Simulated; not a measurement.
# Hg2Pr2Cs2Se6, PBE: a self-consistent calculation at fixed positions

Program: an electronic-structure code (development build), plane waves with its own PAW datasets. The cell is strained, with displaced atoms. It was generated, and needn't be a real material.

## Input

Lengths are in Å, energies in eV and positions fractional. Keys for the starting density, mixing and convergence are left out.

```yaml
crystal:
  lattice:
    - [4.453131, 0.066254, 0.026426]
    - [2.106381, -8.041442, 0.165534]
    - [-0.068486, 0.21762, -11.192291]
  atoms:
    - { symbol: Hg, position: [0.458643, 0.079537, 0.762007] }
    - { symbol: Hg, position: [0.500084, 0.908354, 0.259856] }
    - { symbol: Pr, position: [0.988116, 0.995337, 0.01399] }
    - { symbol: Pr, position: [0.995926, 0.999614, 0.499861] }
    - { symbol: Cs, position: [0.746983, 0.510381, 0.740115] }
    - { symbol: Cs, position: [0.23432, 0.49172, 0.251449] }
    - { symbol: Se, position: [0.368843, 0.256941, 0.96473] }
    - { symbol: Se, position: [0.584811, 0.767506, 0.450293] }
    - { symbol: Se, position: [0.64353, 0.742154, 0.039223] }
    - { symbol: Se, position: [0.378685, 0.252821, 0.559553] }
    - { symbol: Se, position: [0.018892, 0.890364, 0.767769] }
    - { symbol: Se, position: [0.964256, 0.114811, 0.271785] }
kpoints:
  mp_grid: { grid: [4, 3, 2], shift: [0.5, 0.0, 0.5] }
magnetization:
  spin_polarized: false
scf:
  occupations: { method: cold, width: 0.159 }
  lower_state_search: "off"
hamiltonian:
  pseudopotentials: { kind: paw }
  xc: pbe
basis:
  ecutwfc: 420
```

## Result

- Free energy: -85664.5141 eV per cell, -7138.7095 eV per atom (its zero depends on the PAW datasets)
- Energy extrapolated to zero smearing: -85664.3912 eV per cell
- Valence electrons: 180
- k-points at the start of the run: 12
- Spin: not polarised

Electrons near each atom are the smooth valence density's integral over a sphere (radii in Å: Hg 1.40, Pr 1.40, Cs 1.40, Se 1.40). The spheres may overlap, only waves up to 11 Å⁻¹ are summed, and the values aren't ionic charges.

| Atom | Electrons |
|---|---|
| Hg 1 | 18.62 |
| Hg 2 | 18.68 |
| Pr 3 | 10.36 |
| Pr 4 | 10.40 |
| Cs 5 | 6.68 |
| Cs 6 | 6.68 |
| Se 7 | 14.97 |
| Se 8 | 15.13 |
| Se 9 | 14.95 |
| Se 10 | 14.98 |
| Se 11 | 15.07 |
| Se 12 | 15.10 |

Long-wave Fourier components of the smooth valence density, as its integral over the cell times exp(-iG·r), in electrons:

| h k l | d, Å | Re | Im |
|---|---|---|---|
| 0 0 1 | 11.185 | 0.26 | -0.49 |
| 0 1 0 | 8.067 | 62.3 | 1.14 |
| 0 1 -1 | 6.666 | -17.6 | 1.54 |
| 0 1 1 | 6.427 | 13.1 | 0.62 |
| 0 0 2 | 5.593 | -7.15 | 7.34 |
| 0 1 -2 | 4.682 | -15.1 | -9.06 |
| 0 1 2 | 4.516 | -23.6 | 8.92 |
| 1 0 0 | 4.325 | -26.0 | -3.55 |
| 1 1 0 | 4.258 | -26.2 | -3.05 |
| 1 0 -1 | 4.037 | -6.21 | 2.34 |
| 0 2 0 | 4.034 | -7.47 | 4.43 |
| 1 0 1 | 4.031 | 11.0 | 1.46 |
| 1 1 -1 | 4.010 | 22.5 | 7.98 |
| 1 1 1 | 3.950 | -29.3 | 1.85 |

This state isn't known to be the ground state.
